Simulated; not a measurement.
# Br4Rb2I2Pd, a composed functional: a self-consistent calculation at fixed positions

Program: an electronic-structure code (development build), plane waves with its own PAW datasets. The cell is a slab in vacuum. It was generated, and needn't be a real material.

## Input

Lengths are in Å, energies in eV and positions fractional. Keys for the starting density, mixing and convergence are left out.

```yaml
crystal:
  lattice:
    - [7.622065, 0.0, 0.0]
    - [-1.913405, -7.391361, 0.0]
    - [0.0, 0.0, 20.73710102]
  atoms:
    - { symbol: Br, position: [0.108554, 0.092386, 0.40989336], spin: 0.0 }
    - { symbol: Br, position: [0.384135, 0.771561, 0.58890356], spin: 0.0 }
    - { symbol: Br, position: [0.62489, 0.626411, 0.4630526], spin: 0.0 }
    - { symbol: Br, position: [0.820048, 0.361751, 0.59010664], spin: 0.0 }
    - { symbol: Rb, position: [0.620305, 0.106987, 0.44346053], spin: 0.0 }
    - { symbol: Rb, position: [0.104356, 0.610972, 0.44949219], spin: 0.0 }
    - { symbol: I, position: [0.99193, 0.958993, 0.57988856], spin: 0.0 }
    - { symbol: I, position: [0.269947, 0.211362, 0.58742118], spin: 0.0 }
    - { symbol: Pd, position: [0.620264, 0.623754, 0.58895307], spin: 1.0 }
kpoints:
  mp_grid: { grid: [3, 3, 1], shift: [0.5, 0.5, 0.0] }
magnetization:
  spin_polarized: true
scf:
  occupations: { method: gaussian, width: 0.1739 }
hamiltonian:
  pseudopotentials: { kind: paw }
  xc: { exchange: { rpbe: 0.88, rpw86: 0.12 }, correlation: pbe }
efield:
  axis: 3
  dipole_correction: true
  amplitude: -0.07
basis:
  ecutwfc: 420
```

## Result

- Free energy: -39772.1521 eV per cell, -4419.1280 eV per atom (its zero depends on the PAW datasets)
- Energy extrapolated to zero smearing: -39772.1103 eV per cell
- Valence electrons: 98
- k-points at the start of the run: 5
- Spin: collinear
- Total spin moment of the cell: about 0.2 μB

Electrons near each atom are the smooth valence density's integral over a sphere (radii in Å: Br 1.40, Rb 1.40, I 1.40, Pd 1.40). The spheres may overlap, only waves up to 11 Å⁻¹ are summed, and the values aren't ionic charges. The spin moments are the program's own, from other spheres that don't overlap.

| Atom | Electrons | Spin moment, μB |
|---|---|---|
| Br 1 | 6.04 | -0.01 |
| Br 2 | 6.11 | 0.01 |
| Br 3 | 6.01 | 0.03 |
| Br 4 | 5.99 | 0.00 |
| Rb 5 | 7.42 | 0.00 |
| Rb 6 | 7.43 | 0.00 |
| I 7 | 15.12 | -0.01 |
| I 8 | 15.13 | 0.00 |
| Pd 9 | 17.04 | 0.10 |

Long-wave Fourier components of the smooth valence density, as its integral over the cell times exp(-iG·r), in electrons:

| h k l | d, Å | Re | Im |
|---|---|---|---|
| 0 0 1 | 20.737 | -84.8 | 22.6 |
| 0 0 2 | 10.369 | 50.6 | -36.2 |
| 0 1 0 | 7.391 | 4.76 | 2.93 |
| 1 0 0 | 7.379 | 0.59 | -0.77 |
| 0 1 1 | 6.962 | -5.66 | -4.19 |
| 0 1 -1 | 6.962 | -1.90 | -2.18 |
| 1 0 1 | 6.952 | -0.49 | -2.48 |
| 1 0 -1 | 6.952 | -0.32 | 2.73 |
| 0 0 3 | 6.912 | -8.48 | 35.9 |
| 1 -1 0 | 6.032 | 31.6 | -5.94 |
| 0 1 2 | 6.019 | 4.15 | 4.57 |
| 0 1 -2 | 6.019 | -1.63 | 2.76 |
| 1 0 2 | 6.012 | -0.23 | 5.04 |
| 1 0 -2 | 6.012 | 0.20 | -2.24 |

This state isn't known to be the ground state.
